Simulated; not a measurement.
# Mn12Th, a composed functional: a self-consistent calculation at fixed positions

Program: an electronic-structure code (development build), plane waves with its own PAW datasets. The cell matches entry 2310192 of the Crystallography Open Database, at 0.971 times its volume per atom.

## Input

Lengths are in Å, energies in eV and positions fractional. Keys for the starting density, mixing and convergence are left out.

```yaml
crystal:
  lattice:
    - [-4.32754777, 4.32754777, 2.45095669]
    - [4.32754777, -4.32754777, 2.45095669]
    - [4.32754777, 4.32754777, -2.45095669]
  atoms:
    - { symbol: Mn, position: [0.5, 0.277, 0.777] }
    - { symbol: Mn, position: [0.277, 0.5, 0.777] }
    - { symbol: Mn, position: [0.5, 0.723, 0.223] }
    - { symbol: Mn, position: [0.723, 0.5, 0.223] }
    - { symbol: Th, position: [0.0, 0.0, 0.0] }
    - { symbol: Mn, position: [0.5, 0.5, 0.5] }
    - { symbol: Mn, position: [0.5, 0.0, 0.0] }
    - { symbol: Mn, position: [0.0, 0.0, 0.5] }
    - { symbol: Mn, position: [0.0, 0.5, 0.0] }
    - { symbol: Mn, position: [0.0, 0.361, 0.361] }
    - { symbol: Mn, position: [0.361, 0.0, 0.361] }
    - { symbol: Mn, position: [0.0, 0.639, 0.639] }
    - { symbol: Mn, position: [0.639, 0.0, 0.639] }
kpoints:
  mp_grid: { grid: [4, 4, 3], shift: [0.5, 0.5, 0.0] }
magnetization:
  spin_polarized: false
scf:
  occupations: { method: gaussian, width: 0.0224 }
  lower_state_search: "off"
hamiltonian:
  pseudopotentials: { kind: paw }
  xc: { exchange: { b88: 0.65, rpbe: 0.35 }, correlation: lyp }
basis:
  ecutwfc: 420
```

## Result

- Free energy: -60116.2560 eV per cell, -4624.3274 eV per atom (its zero depends on the PAW datasets)
- Energy extrapolated to zero smearing: -60116.2538 eV per cell
- Valence electrons: 192
- k-points at the start of the run: 16
- Spin: not polarised

Electrons near each atom are the smooth valence density's integral over a sphere (radii in Å: Mn 1.40, Th 1.40). The spheres may overlap, only waves up to 11 Å⁻¹ are summed, and the values aren't ionic charges.

| Atom | Electrons |
|---|---|
| Mn 1 | 14.74 |
| Mn 2 | 14.74 |
| Mn 3 | 14.74 |
| Mn 4 | 14.74 |
| Th 5 | 8.62 |
| Mn 6 | 14.88 |
| Mn 7 | 14.88 |
| Mn 8 | 14.88 |
| Mn 9 | 14.88 |
| Mn 10 | 14.58 |
| Mn 11 | 14.58 |
| Mn 12 | 14.58 |
| Mn 13 | 14.58 |

Long-wave Fourier components of the smooth valence density, as its integral over the cell times exp(-iG·r), in electrons:

| h k l | d, Å | Re | Im |
|---|---|---|---|
| 0 0 1 | 6.120 | -16.8 | 0.00 |
| 1 -1 0 | 6.120 | -16.8 | 0.00 |
| 1 -1 1 | 4.327 | -21.1 | 0.00 |
| 1 -1 -1 | 4.327 | -21.1 | 0.00 |
| 0 1 0 | 4.265 | -13.5 | 0.00 |
| 0 1 -1 | 4.265 | -13.5 | 0.00 |
| 1 0 0 | 4.265 | -13.5 | 0.00 |
| 1 0 -1 | 4.265 | -13.5 | 0.00 |
| 0 0 2 | 3.060 | -1.02 | 0.00 |
| 2 -2 0 | 3.060 | -1.01 | 0.00 |
| 0 1 1 | 3.038 | 3.02 | 0.00 |
| 0 1 -2 | 3.038 | 3.02 | 0.00 |
| 1 0 1 | 3.038 | 3.02 | 0.00 |
| 1 0 -2 | 3.038 | 3.02 | 0.00 |

This state isn't known to be the ground state.
